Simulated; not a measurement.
# Ni2ScIn, r2SCAN: a self-consistent calculation at fixed positions

Program: an electronic-structure code (development build), plane waves with its own PAW datasets. The cell is a known structure type with other elements put in, then strained and with its atoms displaced. It was generated, and needn't be a real material.

## Input

Lengths are in Å, energies in eV and positions fractional. Keys for the starting density, mixing and convergence are left out.

```yaml
crystal:
  lattice:
    - [-0.041322, 3.024934, 3.195858]
    - [3.127013, -0.012071, 3.166606]
    - [3.056318, 2.924988, 0.058624]
  atoms:
    - { symbol: Ni, position: [0.259806, 0.266216, 0.213286] }
    - { symbol: Ni, position: [0.77643, 0.736282, 0.745522] }
    - { symbol: Sc, position: [0.549987, 0.455366, 0.563068] }
    - { symbol: In, position: [0.00748, 0.987628, 0.994382] }
kpoints:
  mp_grid: { grid: [5, 5, 5], shift: [0.0, 0.0, 0.5] }
magnetization:
  spin_polarized: false
scf:
  occupations: { method: fermi_dirac }
  lower_state_search: "off"
hamiltonian:
  pseudopotentials: { kind: paw }
  xc: r2scan
basis:
  ecutwfc: 500
```

## Result

- Free energy: -19444.0282 eV per cell, -4861.0071 eV per atom (its zero depends on the PAW datasets)
- Energy extrapolated to zero smearing: -19443.9865 eV per cell
- Valence electrons: 60
- k-points at the start of the run: 63
- Spin: not polarised

Electrons near each atom are the smooth valence density's integral over a sphere (radii in Å: Ni 1.38, Sc 1.40, In 1.40). The spheres may overlap, only waves up to 11 Å⁻¹ are summed, and the values aren't ionic charges.

| Atom | Electrons |
|---|---|
| Ni 1 | 17.85 |
| Ni 2 | 17.81 |
| Sc 3 | 9.88 |
| In 4 | 11.84 |

Long-wave Fourier components of the smooth valence density, as the integral over the cell of the density times exp(-iG·r), in electrons:

| h k l | d, Å | Re | Im |
|---|---|---|---|
| 1 0 0 | 3.623 | 3.36 | 1.69 |
| 0 1 0 | 3.575 | -1.07 | -1.32 |
| 1 1 1 | 3.555 | 0.34 | 3.59 |
| 0 0 1 | 3.466 | 4.91 | 3.45 |
| 1 1 0 | 3.151 | -13.3 | 3.43 |
| 0 1 1 | 3.111 | -13.4 | -3.27 |
| 1 0 1 | 2.979 | -14.6 | -4.64 |
| 1 2 1 | 2.225 | 32.8 | 0.08 |
| 1 0 -1 | 2.202 | 31.8 | -5.53 |
| 2 1 1 | 2.196 | 31.1 | -5.37 |
| 1 -1 0 | 2.192 | 31.3 | -5.58 |
| 0 1 -1 | 2.134 | 30.0 | -0.01 |
| 1 1 2 | 2.113 | 29.4 | 0.30 |
| 2 1 0 | 1.905 | 0.65 | 1.26 |

This state isn't known to be the ground state. Spin polarisation was switched off, and a magnetic state may lie much lower.
